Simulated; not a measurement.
# SeCNOH5, PBE: a self-consistent calculation at fixed positions

Program: an electronic-structure code (development build), plane waves with its own PAW datasets. The system is an isolated atom, molecule or cluster in a periodic box.

## Input

Lengths are in Å, energies in eV and positions fractional. Keys for the starting density, mixing and convergence are left out.

```yaml
crystal:
  lattice:
    - [13.09336, 0.0, 0.0]
    - [0.0, 11.085384, 0.0]
    - [0.0, 0.0, 10.736659]
  atoms:
    - { symbol: Se, position: [0.327656845, 0.495599748, 0.493185372] }
    - { symbol: C, position: [0.469189132, 0.528849339, 0.550501829] }
    - { symbol: "N", position: [0.532142699, 0.546568727, 0.441150793] }
    - { symbol: O, position: [0.624987166, 0.578345186, 0.484710009] }
    - { symbol: H, position: [0.352257105, 0.387007708, 0.416020408] }
    - { symbol: H, position: [0.467520603, 0.612992292, 0.599519098] }
    - { symbol: H, position: [0.4936302, 0.458399304, 0.600422343] }
    - { symbol: H, position: [0.537724562, 0.463394887, 0.399577657] }
    - { symbol: H, position: [0.672343155, 0.573770724, 0.409609119] }
kpoints:
  mp_grid: { grid: [1, 1, 1], shift: [0.0, 0.0, 0.0] }
magnetization:
  spin_polarized: false
scf:
  occupations: { method: fermi_dirac, width: 0.0488 }
  lower_state_search: "off"
hamiltonian:
  pseudopotentials: { kind: paw }
  xc: pbe
basis:
  ecutwfc: 420
```

## Result

- Free energy: -6748.1857 eV per cell, -749.7984 eV per atom (its zero depends on the PAW datasets)
- Energy extrapolated to zero smearing: -6748.1857 eV per cell
- Valence electrons: 36
- k-points at the start of the run: 1
- Spin: not polarised

Electrons near each atom are the smooth valence density's integral over a sphere (radii in Å: Se 1.40, C 1.06, N 1.02, O 0.95, H 0.66). The spheres may overlap, only waves up to 11 Å⁻¹ are summed, and the values aren't ionic charges.

| Atom | Electrons |
|---|---|
| Se 1 | 15.22 |
| C 2 | 4.67 |
| N 3 | 5.68 |
| O 4 | 5.99 |
| H 5 | 0.69 |
| H 6 | 0.90 |
| H 7 | 1.01 |
| H 8 | 0.97 |
| H 9 | 0.93 |

Long-wave Fourier components of the smooth valence density, as its integral over the cell times exp(-iG·r), in electrons:

| h k l | d, Å | Re | Im |
|---|---|---|---|
| 1 0 0 | 13.093 | -24.0 | -9.42 |
| 0 1 0 | 11.085 | -33.2 | 4.52 |
| 0 0 1 | 10.737 | -33.4 | -2.12 |
| 1 1 0 | 8.460 | 18.8 | 5.62 |
| 1 -1 0 | 8.460 | 25.1 | 13.3 |
| 1 0 1 | 8.302 | 22.5 | 10.3 |
| 1 0 -1 | 8.302 | 21.4 | 7.80 |
| 0 1 1 | 7.712 | 31.1 | -2.30 |
| 0 1 -1 | 7.712 | 30.6 | -6.12 |
| 1 1 1 | 6.645 | -17.9 | -6.03 |
| 1 1 -1 | 6.645 | -16.5 | -5.09 |
| 1 -1 1 | 6.645 | -23.5 | -14.4 |
| 1 -1 -1 | 6.645 | -22.8 | -10.9 |
| 2 0 0 | 6.547 | 1.05 | 6.16 |

This state isn't known to be the ground state.
